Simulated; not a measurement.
# RhBi2O4, PBE: a self-consistent calculation at fixed positions

Program: an electronic-structure code (development build), plane waves with its own PAW datasets. The cell is a known structure type with other elements put in, at an estimated volume. It was generated, and needn't be a real material.

## Input

Lengths are in Å, energies in eV and positions fractional. Keys for the starting density, mixing and convergence are left out.

```yaml
crystal:
  lattice:
    - [1.762195, 3.052208, 0.0]
    - [-1.762195, 3.052208, 0.0]
    - [0.0, -2.034806, 11.090132]
  atoms:
    - { symbol: Rh, position: [0.0, 0.0, 0.0] }
    - { symbol: Bi, position: [0.4249, 0.4249, 0.2747] }
    - { symbol: Bi, position: [0.5751, 0.5751, 0.7253] }
    - { symbol: O, position: [0.1333, 0.1333, 0.3999] }
    - { symbol: O, position: [0.8667, 0.8667, 0.6001] }
    - { symbol: O, position: [0.2944, 0.2944, 0.8832] }
    - { symbol: O, position: [0.7056, 0.7056, 0.1168] }
kpoints:
  mp_grid: { grid: [6, 6, 2], shift: [0.0, 0.0, 0.5] }
magnetization:
  spin_polarized: false
scf:
  occupations: { method: fermi_dirac }
  lower_state_search: "off"
hamiltonian:
  pseudopotentials: { kind: paw }
  xc: pbe
basis:
  ecutwfc: 420
```

## Result

- Free energy: -33458.3921 eV per cell, -4779.7703 eV per atom (its zero depends on the PAW datasets)
- Energy extrapolated to zero smearing: -33458.3225 eV per cell
- Valence electrons: 71
- k-points at the start of the run: 21
- Spin: not polarised

Electrons near each atom are the smooth valence density's integral over a sphere (radii in Å: Rh 1.40, Bi 1.40, O 0.95). The spheres may overlap, only waves up to 11 Å⁻¹ are summed, and the values aren't ionic charges.

| Atom | Electrons |
|---|---|
| Rh 1 | 15.68 |
| Bi 2 | 12.54 |
| Bi 3 | 12.54 |
| O 4 | 5.42 |
| O 5 | 5.42 |
| O 6 | 5.45 |
| O 7 | 5.45 |

Long-wave Fourier components of the smooth valence density, as its integral over the cell times exp(-iG·r), in electrons:

| h k l | d, Å | Re | Im |
|---|---|---|---|
| 0 0 1 | 11.090 | 11.1 | 0.00 |
| 0 0 2 | 5.545 | -3.39 | 0.00 |
| 0 0 3 | 3.697 | 17.8 | 0.00 |
| 1 1 -1 | 3.039 | 0.25 | 0.00 |
| 0 1 0 | 3.039 | 0.25 | 0.00 |
| 1 0 0 | 3.039 | 0.25 | 0.00 |
| 1 0 -1 | 3.002 | 11.4 | 0.00 |
| 1 1 0 | 3.002 | 11.4 | 0.00 |
| 0 1 -1 | 3.002 | 11.4 | 0.00 |
| 0 1 1 | 2.865 | 0.88 | 0.00 |
| 1 0 1 | 2.865 | 0.88 | 0.00 |
| 1 1 -2 | 2.865 | 0.88 | 0.00 |
| 0 1 -2 | 2.774 | 7.73 | 0.00 |
| 1 0 -2 | 2.774 | 7.73 | 0.00 |

This state isn't known to be the ground state.
